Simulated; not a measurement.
# Pr4Si4B, a composed functional: a self-consistent calculation at fixed positions

Program: an electronic-structure code (development build), plane waves with its own PAW datasets. The cell is a crystal's, with a point defect. It was generated, and needn't be a real material.

## Input

Lengths are in Å, energies in eV and positions fractional. Keys for the starting density, mixing and convergence are left out.

```yaml
crystal:
  lattice:
    - [-6.052735, 0.06508, 0.004587]
    - [-0.004587, -0.034259, 6.050448]
    - [-3.093741, 5.959966, 2.993259]
  atoms:
    - { symbol: Pr, position: [0.00674, 0.000222, 0.991857] }
    - { symbol: Pr, position: [0.518807, 0.514065, 0.991318] }
    - { symbol: Pr, position: [0.258621, 0.762516, 0.485092] }
    - { symbol: Pr, position: [0.762572, 0.259696, 0.497664] }
    - { symbol: Si, position: [0.269099, 0.254233, 0.495341] }
    - { symbol: Si, position: [0.745092, 0.742321, 0.506427] }
    - { symbol: Si, position: [0.010028, 0.496555, 0.999076] }
    - { symbol: Si, position: [0.517957, 0.013648, 0.984382] }
    - { symbol: B, position: [0.105268, 0.084189, 0.257757] }
kpoints:
  mp_grid: { grid: [4, 4, 3], shift: [0.0, 0.0, 0.5] }
magnetization:
  spin_polarized: false
scf:
  occupations: { method: gaussian, width: 0.0236 }
hamiltonian:
  pseudopotentials: { kind: paw }
  xc: { exchange: r2scan, correlation: pbe }
basis:
  ecutwfc: 500
```

## Result

- Free energy: -30501.9275 eV per cell, -3389.1031 eV per atom (its zero depends on the PAW datasets)
- Energy extrapolated to zero smearing: -30501.9210 eV per cell
- Valence electrons: 71
- k-points at the start of the run: 26
- Spin: not polarised

Electrons near each atom are the smooth valence density's integral over a sphere (radii in Å: Pr 1.40, Si 1.40, B 1.15). The spheres may overlap, only waves up to 11 Å⁻¹ are summed, and the values aren't ionic charges.

| Atom | Electrons |
|---|---|
| Pr 1 | 10.40 |
| Pr 2 | 10.35 |
| Pr 3 | 10.39 |
| Pr 4 | 10.39 |
| Si 5 | 3.26 |
| Si 6 | 3.31 |
| Si 7 | 3.25 |
| Si 8 | 3.30 |
| B 9 | 2.56 |

Long-wave Fourier components of the smooth valence density, as its integral over the cell times exp(-iG·r), in electrons:

| h k l | d, Å | Re | Im |
|---|---|---|---|
| 0 0 1 | 5.943 | -0.14 | -2.15 |
| 1 0 1 | 5.441 | -2.31 | -1.21 |
| 0 1 0 | 5.417 | 2.05 | -0.68 |
| 0 1 1 | 5.367 | -0.67 | -1.22 |
| 1 0 0 | 5.346 | 1.74 | -0.56 |
| 1 1 1 | 4.282 | -1.88 | -0.41 |
| 1 -1 0 | 4.275 | 1.92 | -0.92 |
| 1 -1 1 | 3.510 | 20.1 | -0.42 |
| 1 1 2 | 3.486 | 19.8 | 1.18 |
| 1 1 0 | 3.462 | 20.7 | -4.61 |
| 1 -1 -1 | 3.433 | 20.2 | 0.34 |
| 1 0 2 | 3.348 | 0.10 | 1.30 |
| 0 1 -1 | 3.332 | 0.28 | 1.73 |
| 0 1 2 | 3.297 | -1.99 | 1.43 |

This state isn't known to be the ground state.
